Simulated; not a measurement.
# S4N4C4Ca2, PBE: a self-consistent calculation at fixed positions

Program: an electronic-structure code (development build), plane waves with its own PAW datasets. The cell is strained, with displaced atoms. It was generated, and needn't be a real material.

## Input

Lengths are in Å, energies in eV and positions fractional. Keys for the starting density, mixing and convergence are left out.

```yaml
crystal:
  lattice:
    - [4.844386, 3.2416, -0.057472]
    - [4.817051, -3.200677, -0.112551]
    - [0.252323, -0.067005, -7.818784]
  atoms:
    - { symbol: S, position: [0.740674, 0.851013, 0.324668] }
    - { symbol: S, position: [0.137449, 0.26245, 0.173228] }
    - { symbol: S, position: [0.259426, 0.147962, 0.676833] }
    - { symbol: S, position: [0.856373, 0.748151, 0.818475] }
    - { symbol: "N", position: [0.776647, 0.336276, 0.557419] }
    - { symbol: "N", position: [0.655484, 0.23133, 0.945996] }
    - { symbol: "N", position: [0.227967, 0.654883, 0.448968] }
    - { symbol: "N", position: [0.345398, 0.769289, 0.053441] }
    - { symbol: C, position: [0.978947, 0.257707, 0.602349] }
    - { symbol: C, position: [0.743887, 0.026323, 0.898626] }
    - { symbol: C, position: [0.028686, 0.732295, 0.40111] }
    - { symbol: C, position: [0.251998, 0.979958, 0.099034] }
    - { symbol: Ca, position: [0.587372, 0.420906, 0.241427] }
    - { symbol: Ca, position: [0.417131, 0.593259, 0.747756] }
kpoints:
  mp_grid: { grid: [4, 4, 3], shift: [0.5, 0.5, 0.0] }
magnetization:
  spin_polarized: false
scf:
  occupations: { method: fermi_dirac }
  lower_state_search: "off"
hamiltonian:
  pseudopotentials: { kind: paw }
  xc: pbe
basis:
  ecutwfc: 420
```

## Result

- Free energy: -9786.9610 eV per cell, -699.0686 eV per atom (its zero depends on the PAW datasets)
- Energy extrapolated to zero smearing: -9786.9610 eV per cell
- Valence electrons: 80
- k-points at the start of the run: 24
- Spin: not polarised

Electrons near each atom are the smooth valence density's integral over a sphere (radii in Å: S 1.32, N 1.02, C 1.06, Ca 1.40). The spheres may overlap, only waves up to 11 Å⁻¹ are summed, and the values aren't ionic charges.

| Atom | Electrons |
|---|---|
| S 1 | 5.61 |
| S 2 | 5.66 |
| S 3 | 5.70 |
| S 4 | 5.67 |
| N 5 | 5.40 |
| N 6 | 5.36 |
| N 7 | 5.43 |
| N 8 | 5.31 |
| C 9 | 4.96 |
| C 10 | 4.85 |
| C 11 | 4.92 |
| C 12 | 4.75 |
| Ca 13 | 8.35 |
| Ca 14 | 8.35 |

Long-wave Fourier components of the smooth valence density, as the integral over the cell of the density times exp(-iG·r), in electrons:

| h k l | d, Å | Re | Im |
|---|---|---|---|
| 0 0 1 | 7.812 | 0.28 | 0.47 |
| 1 0 0 | 5.380 | -5.59 | 0.17 |
| 0 1 0 | 5.335 | -6.16 | 0.35 |
| 1 1 0 | 4.825 | 15.0 | -0.76 |
| 0 1 1 | 4.495 | 8.01 | 0.22 |
| 1 0 1 | 4.459 | -8.33 | 0.20 |
| 1 0 -1 | 4.404 | -8.04 | 0.37 |
| 0 1 -1 | 4.322 | 7.27 | -1.17 |
| 1 1 1 | 4.200 | 0.47 | -0.09 |
| 1 1 -1 | 4.017 | 0.89 | -0.48 |
| 0 0 2 | 3.906 | -6.19 | -1.35 |
| 1 -1 0 | 3.221 | -0.20 | 0.71 |
| 0 1 2 | 3.217 | -4.79 | 0.20 |
| 1 0 2 | 3.181 | -3.86 | -0.31 |

This state isn't known to be the ground state.
